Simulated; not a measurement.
# P4Re7Al, r2SCAN: a self-consistent calculation at fixed positions

Program: an electronic-structure code (development build), plane waves with its own PAW datasets. The cell is a crystal's, with a point defect. It was generated, and needn't be a real material.

## Input

Lengths are in Å, energies in eV and positions fractional. Keys for the starting density, mixing and convergence are left out.

```yaml
crystal:
  lattice:
    - [10.015729, 0.075623, 0.012403]
    - [0.041728, 5.583995, -0.009285]
    - [0.003631, -0.004926, 2.963546]
  atoms:
    - { symbol: P, position: [0.113125, 0.381302, 0.251075] }
    - { symbol: P, position: [0.894302, 0.594216, 0.746181] }
    - { symbol: P, position: [0.608407, 0.105525, 0.755497] }
    - { symbol: P, position: [0.397144, 0.901148, 0.260563] }
    - { symbol: Re, position: [0.071435, 0.836601, 0.256891] }
    - { symbol: Re, position: [0.933795, 0.177869, 0.744907] }
    - { symbol: Re, position: [0.565274, 0.670836, 0.741518] }
    - { symbol: Re, position: [0.433729, 0.324195, 0.256633] }
    - { symbol: Re, position: [0.715795, 0.352551, 0.237642] }
    - { symbol: Al, position: [0.285202, 0.660391, 0.752949] }
    - { symbol: Re, position: [0.21728, 0.140545, 0.756364] }
    - { symbol: Re, position: [0.786333, 0.85124, 0.253913] }
kpoints:
  mp_grid: { grid: [2, 3, 6], shift: [0.5, 0.5, 0.5] }
magnetization:
  spin_polarized: false
scf:
  occupations: { method: fermi_dirac }
  lower_state_search: "off"
hamiltonian:
  pseudopotentials: { kind: paw }
  xc: r2scan
total_charge: 1
basis:
  ecutwfc: 500
```

## Result

- Free energy: -79764.2204 eV per cell, -6647.0184 eV per atom (its zero depends on the PAW datasets)
- Energy extrapolated to zero smearing: -79764.1066 eV per cell
- Valence electrons: 127
- k-points at the start of the run: 18
- Spin: not polarised

Electrons near each atom are the smooth valence density's integral over a sphere (radii in Å: P 1.39, Re 1.40, Al 1.40). The spheres may overlap, only waves up to 11 Å⁻¹ are summed, and the values aren't ionic charges.

| Atom | Electrons |
|---|---|
| P 1 | 5.32 |
| P 2 | 5.30 |
| P 3 | 5.33 |
| P 4 | 5.10 |
| Re 5 | 13.73 |
| Re 6 | 13.85 |
| Re 7 | 13.79 |
| Re 8 | 13.78 |
| Re 9 | 14.03 |
| Al 10 | 2.62 |
| Re 11 | 14.14 |
| Re 12 | 13.93 |

Long-wave Fourier components of the smooth valence density, as its integral over the cell times exp(-iG·r), in electrons:

| h k l | d, Å | Re | Im |
|---|---|---|---|
| 1 0 0 | 10.015 | 2.13 | 10.6 |
| 0 1 0 | 5.583 | 7.30 | -9.26 |
| 2 0 0 | 5.007 | 0.62 | -4.29 |
| 1 1 0 | 4.908 | 9.21 | -6.01 |
| 1 -1 0 | 4.846 | 24.1 | -8.60 |
| 2 1 0 | 3.756 | 4.86 | 7.37 |
| 2 -1 0 | 3.700 | -15.0 | -4.21 |
| 3 0 0 | 3.338 | -6.47 | -6.58 |
| 0 0 1 | 2.963 | -0.74 | -7.51 |
| 3 1 0 | 2.884 | 2.39 | -1.94 |
| 3 -1 0 | 2.846 | -6.88 | 7.51 |
| 1 0 1 | 2.844 | 6.62 | 1.77 |
| 1 0 -1 | 2.840 | -6.53 | -1.39 |
| 0 2 0 | 2.792 | -21.6 | 7.34 |

This state isn't known to be the ground state.
